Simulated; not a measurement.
# MnPtSb, a composed functional: a self-consistent calculation at fixed positions

Program: an electronic-structure code (development build), plane waves with its own PAW datasets. The cell is a known structure type with other elements put in, at an estimated volume. It was generated, and needn't be a real material.

## Input

Lengths are in Å, energies in eV and positions fractional. Keys for the starting density, mixing and convergence are left out.

```yaml
crystal:
  lattice:
    - [0.0, 3.158918, 3.158918]
    - [3.158918, 0.0, 3.158918]
    - [3.158918, 3.158918, 0.0]
  atoms:
    - { symbol: Mn, position: [0.5, 0.5, 0.5] }
    - { symbol: Pt, position: [0.25, 0.25, 0.25] }
    - { symbol: Sb, position: [0.0, 0.0, 0.0] }
kpoints:
  mp_grid: { grid: [3, 3, 3], shift: [0, 0, 0] }
magnetization:
  spin_polarized: false
scf:
  occupations: { method: fermi_dirac }
hamiltonian:
  pseudopotentials: { kind: paw }
  xc:
    exchange: pbe
    correlation: pbe
    exx: { coeff: 0.423, omega: 0.331 }
basis:
  ecutwfc: 420
```

## Result

The hybrid ran on the mesh above. Its free energy and density were then corrected to a 5×5×5 mesh, by adding the change that a PBE run showed between the two meshes.

- Free energy: -22913.3501 eV per cell, -7637.7834 eV per atom (its zero depends on the PAW datasets)
- Valence electrons: 48
- k-points at the start of the run: 4
- Spin: not polarised

Electrons near each atom are the smooth valence density's integral over a sphere (radii in Å: Mn 1.40, Pt 1.40, Sb 1.40). The spheres may overlap, only waves up to 11 Å⁻¹ are summed, and the values aren't ionic charges.

| Atom | Electrons |
|---|---|
| Mn 1 | 14.02 |
| Pt 2 | 17.14 |
| Sb 3 | 13.13 |

Long-wave Fourier components of the smooth valence density, as its integral over the cell times exp(-iG·r), in electrons:

| h k l | d, Å | Re | Im |
|---|---|---|---|
| 0 1 0 | 3.648 | -1.23 | -12.7 |
| 1 0 0 | 3.648 | -1.23 | -12.7 |
| 0 0 1 | 3.648 | -1.23 | -12.7 |
| 1 1 1 | 3.648 | -1.23 | 12.7 |
| 0 1 1 | 3.159 | 8.47 | 0.00 |
| 1 0 1 | 3.159 | 8.47 | 0.00 |
| 1 1 0 | 3.159 | 8.47 | 0.00 |
| 1 -1 0 | 2.234 | 22.5 | 0.00 |
| 0 1 -1 | 2.234 | 22.5 | 0.00 |
| 1 0 -1 | 2.234 | 22.5 | 0.00 |
| 1 1 2 | 2.234 | 22.5 | 0.00 |
| 1 2 1 | 2.234 | 22.5 | 0.00 |
| 2 1 1 | 2.234 | 22.5 | 0.00 |
| 0 2 1 | 1.905 | -1.66 | 5.63 |

This state isn't known to be the ground state.
